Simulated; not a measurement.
# O6Pb2Ti2, r2SCAN +U: a self-consistent calculation at fixed positions

Program: an electronic-structure code (development build), plane waves with its own PAW datasets. The cell matches entry 1521255 of the Crystallography Open Database, at 1.000 times its volume per atom.

## Input

Lengths are in Å, energies in eV and positions fractional. Keys for the starting density, mixing and convergence are left out.

```yaml
crystal:
  lattice:
    - [7.8092169, 0.0, 0.0]
    - [0.0, 3.90460845, 0.0]
    - [0.0, 0.0, 4.13555035]
  atoms:
    - { symbol: O, position: [0.25, 0.0, 0.613] }
    - { symbol: O, position: [0.75, 0.0, 0.613] }
    - { symbol: O, position: [0.0, 0.5, 0.613] }
    - { symbol: O, position: [0.5, 0.5, 0.613] }
    - { symbol: O, position: [0.25, 0.5, 0.1339] }
    - { symbol: O, position: [0.75, 0.5, 0.1339] }
    - { symbol: Pb, position: [0.0, 0.0, 0.0] }
    - { symbol: Pb, position: [0.5, 0.0, 0.0] }
    - { symbol: Ti, position: [0.25, 0.5, 0.5281] }
    - { symbol: Ti, position: [0.75, 0.5, 0.5281] }
kpoints:
  mp_grid: { grid: [3, 5, 4], shift: [0.5, 0.5, 0.0] }
magnetization:
  spin_polarized: true
scf:
  occupations: { method: fermi_dirac }
hamiltonian:
  pseudopotentials: { kind: paw }
  xc: r2scan
  hubbard: { projectors: atomic, sites: [{ species: Ti, l: d, u_eff: 5.34 }] }
basis:
  ecutwfc: 500
```

## Result

- Free energy: -32259.1572 eV per cell, -3225.9157 eV per atom (its zero depends on the PAW datasets)
- Energy extrapolated to zero smearing: -32259.1572 eV per cell
- Valence electrons: 88
- k-points at the start of the run: 18
- Spin: collinear, with every site's spin moment under 0.01 μB

Electrons near each atom are the smooth valence density's integral over a sphere (radii in Å: O 0.95, Pb 1.40, Ti 1.40). The spheres may overlap, only waves up to 11 Å⁻¹ are summed, and the values aren't ionic charges.

| Atom | Electrons |
|---|---|
| O 1 | 5.77 |
| O 2 | 5.77 |
| O 3 | 5.77 |
| O 4 | 5.77 |
| O 5 | 5.85 |
| O 6 | 5.85 |
| Pb 7 | 11.83 |
| Pb 8 | 11.83 |
| Ti 9 | 12.43 |
| Ti 10 | 12.43 |

Long-wave Fourier components of the smooth valence density, as its integral over the cell times exp(-iG·r), in electrons:

| h k l | d, Å | Re | Im |
|---|---|---|---|
| 0 0 1 | 4.136 | -6.95 | 8.83 |
| 0 1 0 | 3.905 | -8.58 | 0.00 |
| 2 0 0 | 3.905 | -8.58 | 0.00 |
| 0 1 1 | 2.839 | 21.7 | 4.09 |
| 0 1 -1 | 2.839 | 21.7 | -4.09 |
| 2 0 1 | 2.839 | 21.7 | 4.09 |
| 2 0 -1 | 2.839 | 21.7 | -4.09 |
| 2 1 0 | 2.761 | 18.4 | 0.00 |
| 2 -1 0 | 2.761 | 18.4 | 0.00 |
| 2 1 1 | 2.296 | 15.6 | -13.1 |
| 2 1 -1 | 2.296 | 15.6 | 13.1 |
| 2 -1 1 | 2.296 | 15.6 | -13.1 |
| 2 -1 -1 | 2.296 | 15.6 | 13.1 |
| 0 0 2 | 2.068 | 19.5 | -22.6 |

This state isn't known to be the ground state.
